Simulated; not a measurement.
# TlHgN4O5, r2SCAN: a self-consistent calculation at fixed positions

Program: an electronic-structure code (development build), plane waves with its own PAW datasets. The cell is a crystal's, with a point defect. It was generated, and needn't be a real material.

## Input

Lengths are in Å, energies in eV and positions fractional. Keys for the starting density, mixing and convergence are left out.

```yaml
crystal:
  lattice:
    - [5.501351, -0.000622, 0.011659]
    - [-0.000622, 5.453184, -0.004056]
    - [0.011659, -0.004056, 5.452653]
  atoms:
    - { symbol: Tl, position: [0.000636, 0.007247, 0.992351] }
    - { symbol: Hg, position: [0.530441, 0.500048, 0.491664] }
    - { symbol: "N", position: [0.986987, 0.486548, 0.508087] }
    - { symbol: "N", position: [0.495397, 0.994207, 0.479651] }
    - { symbol: "N", position: [0.521305, 0.508955, 0.001006] }
    - { symbol: O, position: [0.011599, 0.231692, 0.530936] }
    - { symbol: O, position: [0.006774, 0.771833, 0.489278] }
    - { symbol: O, position: [0.503288, 0.011139, 0.236886] }
    - { symbol: O, position: [0.501731, 0.999652, 0.757387] }
    - { symbol: O, position: [0.238958, 0.483583, 0.008807] }
    - { symbol: "N", position: [0.771214, 0.516131, 0.018388] }
kpoints:
  mp_grid: { grid: [3, 4, 4], shift: [0.5, 0.5, 0.5] }
magnetization:
  spin_polarized: false
scf:
  occupations: { method: fermi_dirac }
  lower_state_search: "off"
hamiltonian:
  pseudopotentials: { kind: paw }
  xc: r2scan
total_charge: 2
basis:
  ecutwfc: 500
```

## Result

- Free energy: -29652.3311 eV per cell, -2695.6665 eV per atom (its zero depends on the PAW datasets)
- Energy extrapolated to zero smearing: -29652.2252 eV per cell
- Valence electrons: 81
- k-points at the start of the run: 24
- Spin: not polarised

Electrons near each atom are the smooth valence density's integral over a sphere (radii in Å: Tl 1.40, Hg 1.40, N 1.02, O 0.95). The spheres may overlap, only waves up to 11 Å⁻¹ are summed, and the values aren't ionic charges.

| Atom | Electrons |
|---|---|
| Tl 1 | 10.98 |
| Hg 2 | 18.24 |
| N 3 | 4.70 |
| N 4 | 4.92 |
| N 5 | 4.78 |
| O 6 | 5.47 |
| O 7 | 5.29 |
| O 8 | 5.58 |
| O 9 | 5.32 |
| O 10 | 5.30 |
| N 11 | 4.61 |

Long-wave Fourier components of the smooth valence density, as its integral over the cell times exp(-iG·r), in electrons:

| h k l | d, Å | Re | Im |
|---|---|---|---|
| 1 0 0 | 5.501 | -9.50 | 2.37 |
| 0 1 0 | 5.453 | -8.42 | -0.84 |
| 0 0 1 | 5.453 | -11.0 | -0.78 |
| 1 0 1 | 3.881 | 10.4 | -0.91 |
| 1 -1 0 | 3.873 | 11.2 | -1.90 |
| 1 1 0 | 3.873 | 9.21 | -3.23 |
| 1 0 -1 | 3.865 | 9.61 | -5.48 |
| 0 1 -1 | 3.859 | 9.56 | -1.73 |
| 0 1 1 | 3.853 | 11.5 | 1.07 |
| 1 -1 1 | 3.164 | 0.58 | 3.82 |
| 1 1 1 | 3.160 | 2.10 | 3.52 |
| 1 1 -1 | 3.154 | -0.41 | 3.61 |
| 1 -1 -1 | 3.152 | 3.94 | 3.82 |
| 2 0 0 | 2.751 | 34.1 | -5.45 |

This state isn't known to be the ground state.
